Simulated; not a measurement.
# CsSe6Y2Ag2, r2SCAN: a self-consistent calculation at fixed positions

Program: an electronic-structure code (development build), plane waves with its own PAW datasets. The cell is a crystal's, with a point defect. It was generated, and needn't be a real material.

## Input

Lengths are in Å, energies in eV and positions fractional. Keys for the starting density, mixing and convergence are left out.

```yaml
crystal:
  lattice:
    - [4.177966, 0.01484, 0.039848]
    - [2.060646, -8.038553, -0.032293]
    - [-0.105164, -0.072167, -10.931879]
  atoms:
    - { symbol: Cs, position: [0.29039, 0.475615, 0.243988] }
    - { symbol: Se, position: [0.424076, 0.248573, 0.938719] }
    - { symbol: Se, position: [0.613408, 0.767057, 0.454398] }
    - { symbol: Se, position: [0.608156, 0.722819, 0.07403] }
    - { symbol: Se, position: [0.421596, 0.252112, 0.56529] }
    - { symbol: "Y", position: [0.994258, 0.02395, 0.01533] }
    - { symbol: "Y", position: [0.930912, 0.005711, 0.504586] }
    - { symbol: Se, position: [0.011393, 0.892129, 0.74734] }
    - { symbol: Se, position: [0.98711, 0.107041, 0.257089] }
    - { symbol: Ag, position: [0.462139, 0.074083, 0.748038] }
    - { symbol: Ag, position: [0.54268, 0.922976, 0.241808] }
kpoints:
  mp_grid: { grid: [5, 3, 2], shift: [0.0, 0.5, 0.5] }
magnetization:
  spin_polarized: false
scf:
  occupations: { method: fermi_dirac }
  lower_state_search: "off"
hamiltonian:
  pseudopotentials: { kind: paw }
  xc: r2scan
basis:
  ecutwfc: 500
```

## Result

- Free energy: -61492.7080 eV per cell, -5590.2462 eV per atom (its zero depends on the PAW datasets)
- Energy extrapolated to zero smearing: -61492.5315 eV per cell
- Valence electrons: 165
- k-points at the start of the run: 15
- Spin: not polarised

Electrons near each atom are the smooth valence density's integral over a sphere (radii in Å: Cs 1.40, Se 1.40, Y 1.40, Ag 1.40). The spheres may overlap, only waves up to 11 Å⁻¹ are summed, and the values aren't ionic charges.

| Atom | Electrons |
|---|---|
| Cs 1 | 6.69 |
| Se 2 | 15.03 |
| Se 3 | 15.01 |
| Se 4 | 14.96 |
| Se 5 | 15.03 |
| Y 6 | 8.72 |
| Y 7 | 8.86 |
| Se 8 | 15.04 |
| Se 9 | 15.20 |
| Ag 10 | 18.22 |
| Ag 11 | 18.24 |

Long-wave Fourier components of the smooth valence density, as its integral over the cell times exp(-iG·r), in electrons:

| h k l | d, Å | Re | Im |
|---|---|---|---|
| 0 0 1 | 10.930 | -0.86 | -8.03 |
| 0 1 0 | 8.045 | 65.6 | -2.83 |
| 0 1 1 | 6.520 | 14.3 | 5.26 |
| 0 1 -1 | 6.439 | -22.2 | -8.25 |
| 0 0 2 | 5.465 | -10.8 | -8.04 |
| 0 1 2 | 4.548 | -24.6 | -0.38 |
| 0 1 -2 | 4.494 | -32.9 | -0.68 |
| 1 0 0 | 4.050 | -33.8 | 3.72 |
| 1 1 0 | 4.037 | -21.9 | 9.65 |
| 0 2 0 | 4.023 | -9.30 | -2.34 |
| 1 0 -1 | 3.825 | -15.7 | -2.26 |
| 1 1 -1 | 3.805 | 34.4 | -4.51 |
| 0 2 1 | 3.791 | 0.28 | -12.2 |
| 1 0 1 | 3.771 | 14.4 | -4.18 |

This state isn't known to be the ground state.
